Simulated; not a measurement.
# Cs2Ag6S4, PBE: a self-consistent calculation at fixed positions

Program: an electronic-structure code (development build), plane waves with its own PAW datasets. The cell is a known structure type with other elements put in, at an estimated volume. It was generated, and needn't be a real material.

## Input

Lengths are in Å, energies in eV and positions fractional. Keys for the starting density, mixing and convergence are left out.

```yaml
crystal:
  lattice:
    - [0.0, 4.301294, 0.0]
    - [8.107664, -2.150647, 0.0]
    - [3.387378, 0.0, -8.13365]
  atoms:
    - { symbol: Cs, position: [0.1369, 0.2738, 0.9542] }
    - { symbol: Cs, position: [0.8631, 0.7262, 0.0458] }
    - { symbol: Ag, position: [0.5903, 0.1806, 0.3615] }
    - { symbol: Ag, position: [0.4097, 0.8194, 0.6385] }
    - { symbol: S, position: [0.522, 0.044, 0.7704] }
    - { symbol: S, position: [0.478, 0.956, 0.2296] }
    - { symbol: Ag, position: [0.0566, 0.1132, 0.6005] }
    - { symbol: Ag, position: [0.9434, 0.8868, 0.3995] }
    - { symbol: S, position: [0.1945, 0.389, 0.3152] }
    - { symbol: S, position: [0.8055, 0.611, 0.6848] }
    - { symbol: Ag, position: [0.6891, 0.3782, 0.5585] }
    - { symbol: Ag, position: [0.3109, 0.6218, 0.4415] }
kpoints:
  mp_grid: { grid: [4, 3, 3], shift: [0.5, 0.0, 0.0] }
magnetization:
  spin_polarized: false
scf:
  occupations: { method: fermi_dirac }
  lower_state_search: "off"
hamiltonian:
  pseudopotentials: { kind: paw }
  xc: pbe
basis:
  ecutwfc: 420
```

## Result

- Free energy: -60497.6815 eV per cell, -5041.4735 eV per atom (its zero depends on the PAW datasets)
- Energy extrapolated to zero smearing: -60497.6794 eV per cell
- Valence electrons: 156
- k-points at the start of the run: 18
- Spin: not polarised

Electrons near each atom are the smooth valence density's integral over a sphere (radii in Å: Cs 1.40, Ag 1.40, S 1.32). The spheres may overlap, only waves up to 11 Å⁻¹ are summed, and the values aren't ionic charges.

| Atom | Electrons |
|---|---|
| Cs 1 | 6.70 |
| Cs 2 | 6.70 |
| Ag 3 | 18.08 |
| Ag 4 | 18.08 |
| S 5 | 5.32 |
| S 6 | 5.32 |
| Ag 7 | 18.10 |
| Ag 8 | 18.10 |
| S 9 | 5.26 |
| S 10 | 5.26 |
| Ag 11 | 18.07 |
| Ag 12 | 18.07 |

Long-wave Fourier components of the smooth valence density, as its integral over the cell times exp(-iG·r), in electrons:

| h k l | d, Å | Re | Im |
|---|---|---|---|
| 0 0 1 | 8.134 | -73.6 | 0.00 |
| 0 1 0 | 7.484 | 16.1 | 0.00 |
| 0 1 1 | 7.012 | -6.25 | 0.00 |
| 0 1 -1 | 4.683 | -2.88 | 0.00 |
| 0 1 2 | 4.342 | -12.2 | 0.00 |
| 1 0 0 | 4.134 | -7.26 | 0.00 |
| 1 -1 0 | 4.134 | -7.26 | 0.00 |
| 0 0 2 | 4.067 | 21.2 | 0.00 |
| 0 2 1 | 4.040 | -1.22 | 0.00 |
| 1 0 1 | 3.854 | 10.4 | 0.00 |
| 1 -1 -1 | 3.854 | 10.4 | 0.00 |
| 0 2 0 | 3.742 | -13.9 | 0.00 |
| 1 0 -1 | 3.537 | 4.07 | 0.00 |
| 1 -1 1 | 3.537 | 4.07 | 0.00 |

This state isn't known to be the ground state.
